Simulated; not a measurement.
# B4Pd4Ir4, PBE: a self-consistent calculation at fixed positions

Program: an electronic-structure code (development build), plane waves with its own PAW datasets. The cell matches entry 1511191 of the Crystallography Open Database, at 1.027 times its volume per atom.

## Input

Lengths are in Å, energies in eV and positions fractional. Keys for the starting density, mixing and convergence are left out.

```yaml
crystal:
  lattice:
    - [0.0, 4.424487, 3.33993]
    - [0.0, -4.424487, 3.33993]
    - [5.110533, 0.0, -3.33993]
  atoms:
    - { symbol: B, position: [0.698, 0.314, 0.966] }
    - { symbol: B, position: [0.348, 0.732, 0.034] }
    - { symbol: B, position: [0.482, 0.598, 0.534] }
    - { symbol: B, position: [0.064, 0.948, 0.466] }
    - { symbol: Pd, position: [0.8667, 0.53984, 0.73014] }
    - { symbol: Pd, position: [0.8097, 0.13656, 0.26986] }
    - { symbol: Pd, position: [0.88656, 0.0597, 0.76986] }
    - { symbol: Pd, position: [0.28984, 0.1167, 0.23014] }
    - { symbol: Ir, position: [0.64864, 0.6168, 0.26544] }
    - { symbol: Ir, position: [0.35136, 0.3832, 0.73456] }
    - { symbol: Ir, position: [0.1332, 0.60136, 0.23456] }
    - { symbol: Ir, position: [0.3668, 0.89864, 0.76544] }
kpoints:
  mp_grid: { grid: [4, 4, 4], shift: [0.5, 0.5, 0.5] }
magnetization:
  spin_polarized: false
scf:
  occupations: { method: fermi_dirac }
  lower_state_search: "off"
hamiltonian:
  pseudopotentials: { kind: paw }
  xc: pbe
basis:
  ecutwfc: 420
```

## Result

- Free energy: -76259.6743 eV per cell, -6354.9729 eV per atom (its zero depends on the PAW datasets)
- Energy extrapolated to zero smearing: -76259.5736 eV per cell
- Valence electrons: 152
- k-points at the start of the run: 15
- Spin: not polarised

Electrons near each atom are the smooth valence density's integral over a sphere (radii in Å: B 1.15, Pd 1.40, Ir 1.40). The spheres may overlap, only waves up to 11 Å⁻¹ are summed, and the values aren't ionic charges.

| Atom | Electrons |
|---|---|
| B 1 | 3.20 |
| B 2 | 3.20 |
| B 3 | 3.20 |
| B 4 | 3.20 |
| Pd 5 | 17.41 |
| Pd 6 | 17.41 |
| Pd 7 | 17.41 |
| Pd 8 | 17.41 |
| Ir 9 | 16.30 |
| Ir 10 | 16.30 |
| Ir 11 | 16.30 |
| Ir 12 | 16.30 |

Long-wave Fourier components of the smooth valence density, as its integral over the cell times exp(-iG·r), in electrons:

| h k l | d, Å | Re | Im |
|---|---|---|---|
| 0 1 0 | 4.727 | -0.54 | -4.89 |
| 0 1 -1 | 4.727 | 4.89 | -0.54 |
| 1 0 0 | 4.727 | 4.89 | -0.54 |
| 1 0 -1 | 4.727 | -0.54 | -4.89 |
| 1 -1 1 | 3.345 | -5.76 | 0.00 |
| 1 -1 -1 | 3.345 | -5.76 | 0.00 |
| 0 1 1 | 2.871 | 1.92 | -1.99 |
| 0 1 -2 | 2.871 | -1.99 | -1.92 |
| 1 0 1 | 2.871 | -1.99 | -1.92 |
| 1 0 -2 | 2.871 | 1.92 | -1.99 |
| 1 1 0 | 2.796 | 3.36 | -6.13 |
| 1 1 -2 | 2.796 | 3.36 | -6.13 |
| 0 2 -1 | 2.666 | 39.7 | -16.5 |
| 2 0 -1 | 2.666 | 39.7 | -16.5 |

This state isn't known to be the ground state.
